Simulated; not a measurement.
# Cl8Cu2Rb4, PBE: a self-consistent calculation at fixed positions

Program: an electronic-structure code (development build), plane waves with its own PAW datasets. The cell matches entry 1528214 of the Crystallography Open Database, at 0.986 times its volume per atom.

## Input

Lengths are in Å, energies in eV and positions fractional. Keys for the starting density, mixing and convergence are left out.

```yaml
crystal:
  lattice:
    - [0.0, 7.163062, 0.0]
    - [7.730375, -3.581531, 0.0]
    - [0.0, 0.0, -7.15311]
  atoms:
    - { symbol: Cl, position: [0.1496, 0.2992, 0.0] }
    - { symbol: Cl, position: [0.3504, 0.7008, 0.5] }
    - { symbol: Cl, position: [0.8504, 0.7008, 0.0] }
    - { symbol: Cl, position: [0.6496, 0.2992, 0.5] }
    - { symbol: Cl, position: [0.234, 1.0, 0.768] }
    - { symbol: Cl, position: [0.266, 1.0, 0.268] }
    - { symbol: Cl, position: [0.766, 1.0, 0.232] }
    - { symbol: Cl, position: [0.734, 1.0, 0.732] }
    - { symbol: Cu, position: [0.0, 0.0, 0.0] }
    - { symbol: Cu, position: [0.5, 1.0, 0.5] }
    - { symbol: Rb, position: [0.3584, 0.7168, 0.0] }
    - { symbol: Rb, position: [0.1416, 0.2832, 0.5] }
    - { symbol: Rb, position: [0.6416, 0.2832, 0.0] }
    - { symbol: Rb, position: [0.8584, 0.7168, 0.5] }
kpoints:
  mp_grid: { grid: [3, 3, 3], shift: [0.0, 0.0, 0.0] }
magnetization:
  spin_polarized: false
scf:
  occupations: { method: fermi_dirac }
  lower_state_search: "off"
hamiltonian:
  pseudopotentials: { kind: paw }
  xc: pbe
basis:
  ecutwfc: 420
```

## Result

- Free energy: -34974.6009 eV per cell, -2498.1858 eV per atom (its zero depends on the PAW datasets)
- Energy extrapolated to zero smearing: -34974.4833 eV per cell
- Valence electrons: 130
- k-points at the start of the run: 8
- Spin: not polarised

Electrons near each atom are the smooth valence density's integral over a sphere (radii in Å: Cl 1.28, Cu 1.40, Rb 1.40). The spheres may overlap, only waves up to 11 Å⁻¹ are summed, and the values aren't ionic charges.

| Atom | Electrons |
|---|---|
| Cl 1 | 6.22 |
| Cl 2 | 6.22 |
| Cl 3 | 6.22 |
| Cl 4 | 6.22 |
| Cl 5 | 6.22 |
| Cl 6 | 6.22 |
| Cl 7 | 6.22 |
| Cl 8 | 6.22 |
| Cu 9 | 18.43 |
| Cu 10 | 18.43 |
| Rb 11 | 7.46 |
| Rb 12 | 7.46 |
| Rb 13 | 7.46 |
| Rb 14 | 7.46 |

Long-wave Fourier components of the smooth valence density, as its integral over the cell times exp(-iG·r), in electrons:

| h k l | d, Å | Re | Im |
|---|---|---|---|
| 0 1 0 | 7.730 | 47.5 | 0.00 |
| 1 0 1 | 4.810 | 30.7 | 0.00 |
| 1 0 -1 | 4.810 | 30.7 | 0.00 |
| 1 -1 1 | 4.810 | 30.7 | 0.00 |
| 1 -1 -1 | 4.810 | 30.7 | 0.00 |
| 0 2 0 | 3.865 | 15.0 | 0.00 |
| 1 1 1 | 3.611 | 32.6 | 0.00 |
| 1 1 -1 | 3.611 | 32.6 | 0.00 |
| 1 -2 1 | 3.611 | 32.6 | 0.00 |
| 1 -2 -1 | 3.611 | 32.6 | 0.00 |
| 2 -1 0 | 3.582 | 51.6 | 0.00 |
| 0 0 2 | 3.577 | 51.6 | 0.00 |
| 2 0 0 | 3.250 | 5.80 | 0.00 |
| 2 -2 0 | 3.250 | 5.80 | 0.00 |

This state isn't known to be the ground state.
